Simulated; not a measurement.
# K2OsBr6, PBE: a self-consistent calculation at fixed positions

Program: an electronic-structure code (development build), plane waves with its own PAW datasets. The cell is strained, with displaced atoms. It was generated, and needn't be a real material.

## Input

Lengths are in Å, energies in eV and positions fractional. Keys for the starting density, mixing and convergence are left out.

```yaml
crystal:
  lattice:
    - [-0.109419, 5.005322, 5.270965]
    - [5.227467, -0.112543, 5.274088]
    - [5.164282, 4.94526, -0.049357]
  atoms:
    - { symbol: K, position: [0.261338, 0.259422, 0.256426] }
    - { symbol: K, position: [0.756854, 0.781728, 0.690316] }
    - { symbol: Os, position: [0.003577, 0.005711, 0.003365] }
    - { symbol: Br, position: [0.786544, 0.246966, 0.227148] }
    - { symbol: Br, position: [0.291758, 0.719517, 0.229003] }
    - { symbol: Br, position: [0.278539, 0.747831, 0.761677] }
    - { symbol: Br, position: [0.764551, 0.282566, 0.790033] }
    - { symbol: Br, position: [0.194278, 0.283126, 0.810554] }
    - { symbol: Br, position: [0.727254, 0.778817, 0.249339] }
kpoints:
  mp_grid: { grid: [3, 3, 3], shift: [0.0, 0.0, 0.5] }
magnetization:
  spin_polarized: false
scf:
  occupations: { method: fermi_dirac }
  lower_state_search: "off"
hamiltonian:
  pseudopotentials: { kind: paw }
  xc: pbe
basis:
  ecutwfc: 420
```

## Result

- Free energy: -31165.9099 eV per cell, -3462.8789 eV per atom (its zero depends on the PAW datasets)
- Energy extrapolated to zero smearing: -31165.7605 eV per cell
- Valence electrons: 76
- k-points at the start of the run: 14
- Spin: not polarised

Electrons near each atom are the smooth valence density's integral over a sphere (radii in Å: K 1.40, Os 1.40, Br 1.40). The spheres may overlap, only waves up to 11 Å⁻¹ are summed, and the values aren't ionic charges.

| Atom | Electrons |
|---|---|
| K 1 | 7.79 |
| K 2 | 7.80 |
| Os 3 | 14.70 |
| Br 4 | 6.16 |
| Br 5 | 6.05 |
| Br 6 | 6.05 |
| Br 7 | 6.22 |
| Br 8 | 6.11 |
| Br 9 | 6.04 |

Long-wave Fourier components of the smooth valence density, as its integral over the cell times exp(-iG·r), in electrons:

| h k l | d, Å | Re | Im |
|---|---|---|---|
| 0 1 0 | 6.063 | 12.3 | -0.50 |
| 1 0 0 | 6.056 | 13.9 | 0.05 |
| 0 0 1 | 5.960 | 16.0 | -1.34 |
| 1 1 1 | 5.886 | 18.7 | -1.95 |
| 1 1 0 | 5.297 | 9.23 | -2.55 |
| 0 1 1 | 5.248 | 7.75 | -6.31 |
| 1 0 1 | 5.029 | 9.63 | -0.80 |
| 1 0 -1 | 3.745 | 15.1 | -4.84 |
| 1 2 1 | 3.711 | 13.7 | -0.98 |
| 1 -1 0 | 3.694 | 14.3 | 7.29 |
| 0 1 -1 | 3.666 | 13.7 | -3.98 |
| 2 1 1 | 3.628 | 14.6 | -2.37 |
| 1 1 2 | 3.572 | 14.2 | 1.13 |
| 1 -1 -1 | 3.190 | 6.06 | 2.15 |

This state isn't known to be the ground state.
